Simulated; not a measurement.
# PLiS4Cd, a composed functional: a self-consistent calculation at fixed positions

Program: an electronic-structure code (development build), plane waves with its own PAW datasets. The cell is a known structure type with other elements put in, then strained and with its atoms displaced. It was generated, and needn't be a real material.

## Input

Lengths are in Å, energies in eV and positions fractional. Keys for the starting density, mixing and convergence are left out.

```yaml
crystal:
  lattice:
    - [0.003391, 5.793419, 0.003356]
    - [5.785969, 0.003391, -0.008238]
    - [2.901079, 2.895798, -4.519979]
  atoms:
    - { symbol: P, position: [0.754848, 0.243445, 0.507506] }
    - { symbol: Li, position: [0.483403, 0.496744, 0.011845] }
    - { symbol: S, position: [0.416856, 0.917941, 0.737904] }
    - { symbol: S, position: [0.068075, 0.118214, 0.297489] }
    - { symbol: S, position: [0.858962, 0.319356, 0.728961] }
    - { symbol: S, position: [0.629316, 0.596346, 0.287199] }
    - { symbol: Cd, position: [0.021321, 0.996313, 0.987001] }
kpoints:
  mp_grid: { grid: [4, 4, 4], shift: [0.0, 0.5, 0.0] }
magnetization:
  spin_polarized: false
scf:
  occupations: { method: fermi_dirac }
  lower_state_search: "off"
hamiltonian:
  pseudopotentials: { kind: paw }
  xc:
    exchange: { pbe: { weight: 1.0, kappa: 1.043, mu: 0.1312 } }
    correlation: pbe
basis:
  ecutwfc: 420
```

## Result

- Free energy: -12667.3165 eV per cell, -1809.6166 eV per atom (its zero depends on the PAW datasets)
- Energy extrapolated to zero smearing: -12667.3165 eV per cell
- Valence electrons: 52
- k-points at the start of the run: 32
- Spin: not polarised

Electrons near each atom are the smooth valence density's integral over a sphere (radii in Å: P 1.39, Li 1.40, S 1.32, Cd 1.40). The spheres may overlap, only waves up to 11 Å⁻¹ are summed, and the values aren't ionic charges.

| Atom | Electrons |
|---|---|
| P 1 | 5.61 |
| Li 2 | 2.78 |
| S 3 | 5.59 |
| S 4 | 5.51 |
| S 5 | 5.67 |
| S 6 | 5.36 |
| Cd 7 | 19.12 |

Long-wave Fourier components of the smooth valence density, as its integral over the cell times exp(-iG·r), in electrons:

| h k l | d, Å | Re | Im |
|---|---|---|---|
| 1 0 0 | 4.880 | 14.4 | 3.31 |
| 0 1 1 | 4.879 | 15.7 | 8.18 |
| 1 0 1 | 4.874 | 13.9 | -6.55 |
| 0 1 0 | 4.866 | 16.2 | -5.11 |
| 0 0 1 | 4.518 | 12.4 | 1.59 |
| 1 1 1 | 4.096 | 14.3 | 0.10 |
| 1 -1 0 | 4.091 | 15.0 | -0.76 |
| 1 -1 -1 | 3.037 | 16.2 | 7.07 |
| 1 1 2 | 3.036 | 17.5 | 10.1 |
| 1 1 0 | 3.033 | 18.1 | -11.0 |
| 1 -1 1 | 3.028 | 15.8 | -11.6 |
| 2 0 1 | 2.897 | 7.02 | -2.41 |
| 0 2 1 | 2.893 | 7.65 | 1.17 |
| 0 1 2 | 2.675 | 9.55 | 2.51 |

This state isn't known to be the ground state.
